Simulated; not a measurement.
# Bi2Br2S2, r2SCAN: a self-consistent calculation at fixed positions

Program: an electronic-structure code (development build), plane waves with its own PAW datasets. The cell is a known structure type with other elements put in, at an estimated volume. It was generated, and needn't be a real material.

## Input

Lengths are in Å, energies in eV and positions fractional. Keys for the starting density, mixing and convergence are left out.

```yaml
crystal:
  lattice:
    - [6.322678, 0.0, 0.0]
    - [0.0, 4.333521, 0.0]
    - [-0.205411, 0.0, 8.847335]
  atoms:
    - { symbol: Bi, position: [0.049, 0.25, 0.202] }
    - { symbol: Bi, position: [0.951, 0.75, 0.798] }
    - { symbol: Br, position: [0.737, 0.25, 0.027] }
    - { symbol: Br, position: [0.263, 0.75, 0.973] }
    - { symbol: S, position: [0.351, 0.25, 0.364] }
    - { symbol: S, position: [0.649, 0.75, 0.636] }
kpoints:
  mp_grid: { grid: [3, 4, 2], shift: [0.0, 0.0, 0.0] }
magnetization:
  spin_polarized: false
scf:
  occupations: { method: fermi_dirac }
  lower_state_search: "off"
hamiltonian:
  pseudopotentials: { kind: paw }
  xc: r2scan
basis:
  ecutwfc: 500
```

## Result

- Free energy: -32216.1906 eV per cell, -5369.3651 eV per atom (its zero depends on the PAW datasets)
- Energy extrapolated to zero smearing: -32216.1609 eV per cell
- Valence electrons: 56
- k-points at the start of the run: 12
- Spin: not polarised

Electrons near each atom are the smooth valence density's integral over a sphere (radii in Å: Bi 1.40, Br 1.40, S 1.32). The spheres may overlap, only waves up to 11 Å⁻¹ are summed, and the values aren't ionic charges.

| Atom | Electrons |
|---|---|
| Bi 1 | 12.80 |
| Bi 2 | 12.80 |
| Br 3 | 6.18 |
| Br 4 | 6.18 |
| S 5 | 5.14 |
| S 6 | 5.14 |

Long-wave Fourier components of the smooth valence density, as the integral over the cell of the density times exp(-iG·r), in electrons:

| h k l | d, Å | Re | Im |
|---|---|---|---|
| 0 0 1 | 8.847 | 13.2 | 0.00 |
| 1 0 0 | 6.321 | 16.7 | 0.00 |
| 1 0 -1 | 5.201 | 20.0 | 0.00 |
| 1 0 1 | 5.088 | -1.42 | 0.00 |
| 0 0 2 | 4.424 | -9.89 | 0.00 |
| 0 1 1 | 3.892 | -25.8 | 0.00 |
| 0 1 -1 | 3.892 | 25.8 | 0.00 |
| 1 0 -2 | 3.664 | -19.6 | 0.00 |
| 1 0 2 | 3.585 | -9.41 | 0.00 |
| 1 1 0 | 3.574 | -3.47 | 0.00 |
| 1 -1 0 | 3.574 | 3.47 | 0.00 |
| 1 1 -1 | 3.329 | 21.5 | 0.00 |
| 1 -1 -1 | 3.329 | -21.5 | 0.00 |
| 1 1 1 | 3.299 | -4.67 | 0.00 |

This state isn't known to be the ground state.
